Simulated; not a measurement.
# Eu4Ge2, BLYP: a self-consistent calculation at fixed positions

Program: an electronic-structure code (development build), plane waves with its own PAW datasets. The cell is a known structure type with other elements put in, at an estimated volume. It was generated, and needn't be a real material.

## Input

Lengths are in Å, energies in eV and positions fractional. Keys for the starting density, mixing and convergence are left out.

```yaml
crystal:
  lattice:
    - [0.0, 6.28041215, 0.0]
    - [6.57480629, 0.0, 0.0]
    - [3.28740365, 3.14020658, -5.32090466]
  atoms:
    - { symbol: Eu, position: [0.202, 0.121, 0.0] }
    - { symbol: Eu, position: [0.798, 0.879, 0.0] }
    - { symbol: Eu, position: [0.298, 0.621, 0.0] }
    - { symbol: Eu, position: [0.702, 0.379, 0.0] }
    - { symbol: Ge, position: [0.25, 0.25, 0.5] }
    - { symbol: Ge, position: [0.75, 0.75, 0.5] }
kpoints:
  mp_grid: { grid: [4, 3, 4], shift: [0.0, 0.0, 0.5] }
magnetization:
  spin_polarized: false
scf:
  occupations: { method: fermi_dirac }
  lower_state_search: "off"
hamiltonian:
  pseudopotentials: { kind: paw }
  xc: blyp
basis:
  ecutwfc: 420
```

## Result

- Free energy: -43734.1712 eV per cell, -7289.0285 eV per atom (its zero depends on the PAW datasets)
- Energy extrapolated to zero smearing: -43733.2666 eV per cell
- Valence electrons: 96
- k-points at the start of the run: 16
- Spin: not polarised

Electrons near each atom are the smooth valence density's integral over a sphere (radii in Å: Eu 1.40, Ge 1.40). The spheres may overlap, only waves up to 11 Å⁻¹ are summed, and the values aren't ionic charges.

| Atom | Electrons |
|---|---|
| Eu 1 | 14.84 |
| Eu 2 | 14.84 |
| Eu 3 | 14.84 |
| Eu 4 | 14.84 |
| Ge 5 | 12.74 |
| Ge 6 | 12.74 |

Long-wave Fourier components of the smooth valence density, as its integral over the cell times exp(-iG·r), in electrons:

| h k l | d, Å | Re | Im |
|---|---|---|---|
| 0 0 1 | 5.321 | 30.2 | 0.00 |
| 1 1 1 | 4.541 | 34.6 | 0.00 |
| 1 -1 0 | 4.541 | 34.6 | 0.00 |
| 1 1 0 | 3.454 | -11.4 | 0.00 |
| 1 1 2 | 3.454 | -11.4 | 0.00 |
| 1 -1 1 | 3.454 | -11.4 | 0.00 |
| 1 -1 -1 | 3.454 | -11.4 | 0.00 |
| 0 2 1 | 3.287 | 22.7 | 0.00 |
| 2 0 1 | 3.140 | -12.8 | 0.00 |
| 1 2 2 | 2.809 | -34.4 | 0.00 |
| 1 -2 0 | 2.809 | 34.4 | 0.00 |
| 1 -2 -1 | 2.809 | 34.4 | 0.00 |
| 1 2 1 | 2.809 | -34.4 | 0.00 |
| 0 2 2 | 2.797 | -16.7 | 0.00 |

This state isn't known to be the ground state.
